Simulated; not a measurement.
# YbIn3, a composed functional: a self-consistent calculation at fixed positions

Program: an electronic-structure code (development build), plane waves with its own PAW datasets. The cell matches entry 2310955 of the Crystallography Open Database, at 1.023 times its volume per atom.

## Input

Lengths are in Å, energies in eV and positions fractional. Keys for the starting density, mixing and convergence are left out.

```yaml
crystal:
  lattice:
    - [4.65190494, 0.0, 0.0]
    - [0.0, 4.65190494, 0.0]
    - [0.0, 0.0, 4.65190494]
  atoms:
    - { symbol: Yb, position: [0.0, 0.0, 0.0] }
    - { symbol: In, position: [0.0, 0.5, 0.5] }
    - { symbol: In, position: [0.5, 0.0, 0.5] }
    - { symbol: In, position: [0.5, 0.5, 0.0] }
kpoints:
  mp_grid: { grid: [4, 4, 4], shift: [0.5, 0.5, 0.5] }
magnetization:
  spin_polarized: false
scf:
  occupations: { method: methfessel_paxton, width: 0.0305 }
  lower_state_search: "off"
hamiltonian:
  pseudopotentials: { kind: paw }
  xc:
    exchange: { pbe: { weight: 1.0, kappa: 0.696, mu: 0.245 } }
    correlation: pbe
basis:
  ecutwfc: 420
```

## Result

- Free energy: -30672.2658 eV per cell, -7668.0665 eV per atom (its zero depends on the PAW datasets)
- Energy extrapolated to zero smearing: -30672.2659 eV per cell
- Valence electrons: 63
- k-points at the start of the run: 4
- Spin: not polarised

Electrons near each atom are the smooth valence density's integral over a sphere (radii in Å: Yb 1.40, In 1.40). The spheres may overlap, only waves up to 11 Å⁻¹ are summed, and the values aren't ionic charges.

| Atom | Electrons |
|---|---|
| Yb 1 | 22.08 |
| In 2 | 11.45 |
| In 3 | 11.45 |
| In 4 | 11.45 |

Long-wave Fourier components of the smooth valence density, as its integral over the cell times exp(-iG·r), in electrons:

| h k l | d, Å | Re | Im |
|---|---|---|---|
| 0 0 1 | 4.652 | 9.94 | 0.00 |
| 0 1 0 | 4.652 | 9.94 | 0.00 |
| 1 0 0 | 4.652 | 9.94 | 0.00 |
| 0 1 1 | 3.289 | 9.08 | 0.00 |
| 0 1 -1 | 3.289 | 9.08 | 0.00 |
| 1 0 1 | 3.289 | 9.08 | 0.00 |
| 1 0 -1 | 3.289 | 9.08 | 0.00 |
| 1 1 0 | 3.289 | 9.08 | 0.00 |
| 1 -1 0 | 3.289 | 9.08 | 0.00 |
| 1 1 1 | 2.686 | 35.6 | 0.00 |
| 1 1 -1 | 2.686 | 35.6 | 0.00 |
| 1 -1 1 | 2.686 | 35.6 | 0.00 |
| 1 -1 -1 | 2.686 | 35.6 | 0.00 |
| 0 0 2 | 2.326 | 31.1 | 0.00 |

This state isn't known to be the ground state.
